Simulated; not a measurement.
# AgBiSe2, RPBE: a self-consistent calculation at fixed positions

Program: an electronic-structure code (development build), plane waves with its own PAW datasets. The cell is strained, with displaced atoms. It was generated, and needn't be a real material.

## Input

Lengths are in Å, energies in eV and positions fractional. Keys for the starting density, mixing and convergence are left out.

```yaml
crystal:
  lattice:
    - [1.240798, -3.996169, 5.7e-05]
    - [6.4e-05, 2.190795, -3.565041]
    - [5.814255, 3.996178, -0.000179]
  atoms:
    - { symbol: Ag, position: [0.986972, 0.984472, 0.980348] }
    - { symbol: Bi, position: [0.522927, 0.465241, 0.485342] }
    - { symbol: Se, position: [0.186208, 0.678209, 0.781362] }
    - { symbol: Se, position: [0.737366, 0.190297, 0.231692] }
kpoints:
  mp_grid: { grid: [5, 5, 3], shift: [0.0, 0.0, 0.5] }
magnetization:
  spin_polarized: false
scf:
  occupations: { method: gaussian, width: 0.2059 }
  lower_state_search: "off"
hamiltonian:
  pseudopotentials: { kind: paw }
  xc: rpbe
basis:
  ecutwfc: 420
```

## Result

- Free energy: -30961.6806 eV per cell, -7740.4201 eV per atom (its zero depends on the PAW datasets)
- Energy extrapolated to zero smearing: -30961.6785 eV per cell
- Valence electrons: 66
- k-points at the start of the run: 38
- Spin: not polarised

Electrons near each atom are the smooth valence density's integral over a sphere (radii in Å: Ag 1.40, Bi 1.40, Se 1.40). The spheres may overlap, only waves up to 11 Å⁻¹ are summed, and the values aren't ionic charges.

| Atom | Electrons |
|---|---|
| Ag 1 | 17.97 |
| Bi 2 | 12.63 |
| Se 3 | 15.02 |
| Se 4 | 14.98 |

Long-wave Fourier components of the smooth valence density, as the integral over the cell of the density times exp(-iG·r), in electrons:

| h k l | d, Å | Re | Im |
|---|---|---|---|
| 0 0 1 | 6.628 | 9.01 | 0.81 |
| 1 -1 -1 | 3.565 | -0.88 | 2.93 |
| 1 0 0 | 3.565 | 8.69 | 3.34 |
| 0 1 0 | 3.565 | 4.22 | -1.01 |
| 0 1 1 | 3.405 | 0.07 | -2.78 |
| 1 -1 0 | 3.405 | -0.96 | 0.66 |
| 1 0 -1 | 3.405 | 0.87 | -8.85 |
| 0 0 2 | 3.314 | -0.40 | 6.71 |
| 1 -1 -2 | 2.928 | 37.9 | -8.98 |
| 1 0 1 | 2.928 | 40.7 | 6.38 |
| 0 1 -1 | 2.928 | 38.9 | 9.85 |
| 0 1 2 | 2.679 | -0.54 | -0.57 |
| 1 0 -2 | 2.679 | -3.74 | -2.59 |
| 1 -1 1 | 2.679 | 4.26 | 3.22 |

This state isn't known to be the ground state.
